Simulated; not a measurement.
# Na4Ag2As2, PBE0: a self-consistent calculation at fixed positions

Program: an electronic-structure code (development build), plane waves with its own PAW datasets. The cell matches entry 7209310 of the Crystallography Open Database, at 1.015 times its volume per atom.

## Input

Lengths are in Å, energies in eV and positions fractional. Keys for the starting density, mixing and convergence are left out.

```yaml
crystal:
  lattice:
    - [4.417412, 3.698766, 0.0]
    - [4.417412, -3.698766, 0.0]
    - [0.0, 0.0, -5.618505]
  atoms:
    - { symbol: Na, position: [0.683, 0.963, 0.722] }
    - { symbol: Na, position: [0.317, 0.037, 0.222] }
    - { symbol: Na, position: [0.963, 0.683, 0.278] }
    - { symbol: Na, position: [0.037, 0.317, 0.778] }
    - { symbol: Ag, position: [0.5052, 0.5052, 0.0] }
    - { symbol: Ag, position: [0.4948, 0.4948, 0.5] }
    - { symbol: As, position: [0.2158, 0.7842, 0.75] }
    - { symbol: As, position: [0.7842, 0.2158, 0.25] }
kpoints:
  mp_grid: { grid: [2, 2, 2], shift: [0, 0, 0] }
magnetization:
  spin_polarized: false
scf:
  occupations: { method: fermi_dirac }
hamiltonian:
  pseudopotentials: { kind: paw }
  xc: pbe0
basis:
  ecutwfc: 420
```

## Result

The hybrid ran on the mesh above. Its free energy and density were then corrected to a 3×3×3 mesh, by adding the change that a PBE run showed between the two meshes.

- Free energy: -30851.0060 eV per cell, -3856.3758 eV per atom (its zero depends on the PAW datasets)
- Valence electrons: 104
- k-points at the start of the run: 6
- Spin: not polarised

Electrons near each atom are the smooth valence density's integral over a sphere (radii in Å: Na 1.40, Ag 1.40, As 1.40). The spheres may overlap, only waves up to 11 Å⁻¹ are summed, and the values aren't ionic charges.

| Atom | Electrons |
|---|---|
| Na 1 | 8.25 |
| Na 2 | 8.25 |
| Na 3 | 8.25 |
| Na 4 | 8.25 |
| Ag 5 | 18.19 |
| Ag 6 | 18.19 |
| As 7 | 14.09 |
| As 8 | 14.09 |

Long-wave Fourier components of the smooth valence density, as the integral over the cell of the density times exp(-iG·r), in electrons:

| h k l | d, Å | Re | Im |
|---|---|---|---|
| 0 1 0 | 5.672 | -18.8 | 0.00 |
| 1 0 0 | 5.672 | -18.8 | 0.00 |
| 1 1 0 | 4.417 | 37.5 | 0.00 |
| 0 1 1 | 3.992 | -13.4 | -1.96 |
| 0 1 -1 | 3.992 | 13.4 | -1.96 |
| 1 0 1 | 3.992 | 13.4 | -1.96 |
| 1 0 -1 | 3.992 | -13.4 | -1.96 |
| 1 -1 0 | 3.699 | 2.45 | 0.00 |
| 1 1 1 | 3.473 | 0.00 | -5.71 |
| 1 1 -1 | 3.473 | 0.00 | -5.71 |
| 1 -1 1 | 3.089 | -17.4 | 0.00 |
| 1 -1 -1 | 3.089 | 17.4 | 0.00 |
| 0 2 0 | 2.836 | 9.69 | 0.00 |
| 2 0 0 | 2.836 | 9.69 | 0.00 |

This state isn't known to be the ground state.
